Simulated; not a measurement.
# F2Sr2Se2Cu2, revPBE: a self-consistent calculation at fixed positions

Program: an electronic-structure code (development build), plane waves with its own PAW datasets. The cell matches entry 1528748 of the Crystallography Open Database, at 0.986 times its volume per atom.

## Input

Lengths are in Å, energies in eV and positions fractional. Keys for the starting density, mixing and convergence are left out.

```yaml
crystal:
  lattice:
    - [4.0437446, 0.0, 0.0]
    - [0.0, 4.0437446, 0.0]
    - [0.0, 0.0, 8.80009592]
  atoms:
    - { symbol: F, position: [0.25, 0.75, 0.5] }
    - { symbol: F, position: [0.75, 0.25, 0.5] }
    - { symbol: Sr, position: [0.25, 0.25, 0.1601] }
    - { symbol: Sr, position: [0.75, 0.75, 0.8399] }
    - { symbol: Se, position: [0.25, 0.25, 0.6708] }
    - { symbol: Se, position: [0.75, 0.75, 0.3292] }
    - { symbol: Cu, position: [0.25, 0.75, 0.0], spin: 1, spin_axis: [0.57453, -0.50675, -0.64275] }
    - { symbol: Cu, position: [0.75, 0.25, 0.0], spin: 1, spin_axis: [0.4209, -0.79773, 0.43183] }
kpoints:
  mp_grid: { grid: [5, 5, 2], shift: [0.5, 0.5, 0.5] }
magnetization:
  noncollinear: true
  spin_orbit: false
scf:
  occupations: { method: fermi_dirac }
hamiltonian:
  pseudopotentials: { kind: paw }
  xc: revpbe
basis:
  ecutwfc: 420
```

## Result

- Free energy: -32914.2205 eV per cell, -4114.2776 eV per atom (its zero depends on the PAW datasets)
- Energy extrapolated to zero smearing: -32914.0722 eV per cell
- Valence electrons: 104
- k-points at the start of the run: 6
- Spin: spinor wavefunctions, with every site's spin moment under 0.01 μB

Electrons near each atom are the smooth valence density's integral over a sphere (radii in Å: F 0.96, Sr 1.40, Se 1.40, Cu 1.40). The spheres may overlap, only waves up to 11 Å⁻¹ are summed, and the values aren't ionic charges.

| Atom | Electrons |
|---|---|
| F 1 | 6.57 |
| F 2 | 6.57 |
| Sr 3 | 8.45 |
| Sr 4 | 8.45 |
| Se 5 | 14.59 |
| Se 6 | 14.59 |
| Cu 7 | 18.68 |
| Cu 8 | 18.68 |

Long-wave Fourier components of the smooth valence density, as its integral over the cell times exp(-iG·r), in electrons:

| h k l | d, Å | Re | Im |
|---|---|---|---|
| 0 0 1 | 8.800 | 18.0 | 0.00 |
| 0 0 2 | 4.400 | 25.8 | 0.00 |
| 0 1 1 | 3.674 | 11.7 | 0.00 |
| 0 1 -1 | 3.674 | -11.7 | 0.00 |
| 1 0 1 | 3.674 | 11.7 | 0.00 |
| 1 0 -1 | 3.674 | -11.7 | 0.00 |
| 0 1 2 | 2.977 | -26.3 | 0.00 |
| 0 1 -2 | 2.977 | 26.3 | 0.00 |
| 1 0 2 | 2.977 | -26.3 | 0.00 |
| 1 0 -2 | 2.977 | 26.3 | 0.00 |
| 0 0 3 | 2.933 | 30.3 | 0.00 |
| 1 1 0 | 2.859 | 9.60 | 0.00 |
| 1 -1 0 | 2.859 | -9.60 | 0.00 |
| 1 1 1 | 2.719 | 22.6 | 0.00 |

This state isn't known to be the ground state.
